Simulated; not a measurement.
# Ni4Se8, r2SCAN: a self-consistent calculation at fixed positions

Program: an electronic-structure code (development build), plane waves with its own PAW datasets. The cell is a known structure type with other elements put in, at an estimated volume. It was generated, and needn't be a real material.

## Input

Lengths are in Å, energies in eV and positions fractional. Keys for the starting density, mixing and convergence are left out.

```yaml
crystal:
  lattice:
    - [5.93083, 0.0, 0.0]
    - [0.0, 5.92979, 0.0]
    - [0.00104, 0.0, 5.93083]
  atoms:
    - { symbol: Ni, position: [0.7475, 0.1, 0.4975] }
    - { symbol: Ni, position: [0.2525, 0.6, 0.5025] }
    - { symbol: Ni, position: [0.2483, 0.103, 0.0019] }
    - { symbol: Ni, position: [0.7517, 0.603, 0.9981] }
    - { symbol: Se, position: [0.853, 0.998, 0.106] }
    - { symbol: Se, position: [0.147, 0.498, 0.894] }
    - { symbol: Se, position: [0.137, 0.993, 0.606] }
    - { symbol: Se, position: [0.863, 0.493, 0.394] }
    - { symbol: Se, position: [0.644, 0.208, 0.896] }
    - { symbol: Se, position: [0.356, 0.708, 0.104] }
    - { symbol: Se, position: [0.3471, 0.204, 0.397] }
    - { symbol: Se, position: [0.6529, 0.704, 0.603] }
kpoints:
  mp_grid: { grid: [3, 3, 3], shift: [0.5, 0.5, 0.5] }
magnetization:
  spin_polarized: false
scf:
  occupations: { method: fermi_dirac }
  lower_state_search: "off"
hamiltonian:
  pseudopotentials: { kind: paw }
  xc: r2scan
total_charge: 2
basis:
  ecutwfc: 500
```

## Result

- Free energy: -67233.1249 eV per cell, -5602.7604 eV per atom (its zero depends on the PAW datasets)
- Energy extrapolated to zero smearing: -67233.0199 eV per cell
- Valence electrons: 198
- k-points at the start of the run: 10
- Spin: not polarised

Electrons near each atom are the smooth valence density's integral over a sphere (radii in Å: Ni 1.38, Se 1.40). The spheres may overlap, only waves up to 11 Å⁻¹ are summed, and the values aren't ionic charges.

| Atom | Electrons |
|---|---|
| Ni 1 | 17.63 |
| Ni 2 | 17.63 |
| Ni 3 | 17.62 |
| Ni 4 | 17.62 |
| Se 5 | 15.21 |
| Se 6 | 15.21 |
| Se 7 | 15.20 |
| Se 8 | 15.20 |
| Se 9 | 15.20 |
| Se 10 | 15.20 |
| Se 11 | 15.20 |
| Se 12 | 15.20 |

Long-wave Fourier components of the smooth valence density, as its integral over the cell times exp(-iG·r), in electrons:

| h k l | d, Å | Re | Im |
|---|---|---|---|
| 0 0 1 | 5.931 | -0.10 | 0.00 |
| 1 0 0 | 5.931 | 1.64 | 0.00 |
| 1 0 1 | 4.194 | -1.19 | 0.00 |
| 1 0 -1 | 4.193 | -0.87 | 0.00 |
| 0 1 1 | 4.193 | -0.77 | -1.04 |
| 0 1 -1 | 4.193 | 0.77 | 1.04 |
| 1 1 0 | 4.193 | -0.55 | 0.64 |
| 1 -1 0 | 4.193 | 0.55 | 0.64 |
| 1 1 1 | 3.424 | -7.41 | -8.86 |
| 1 -1 1 | 3.424 | 7.41 | -8.86 |
| 1 1 -1 | 3.424 | -5.34 | -10.3 |
| 1 -1 -1 | 3.424 | 5.34 | -10.3 |
| 0 0 2 | 2.965 | 75.7 | 0.00 |
| 2 0 0 | 2.965 | -75.6 | 0.00 |

This state isn't known to be the ground state.
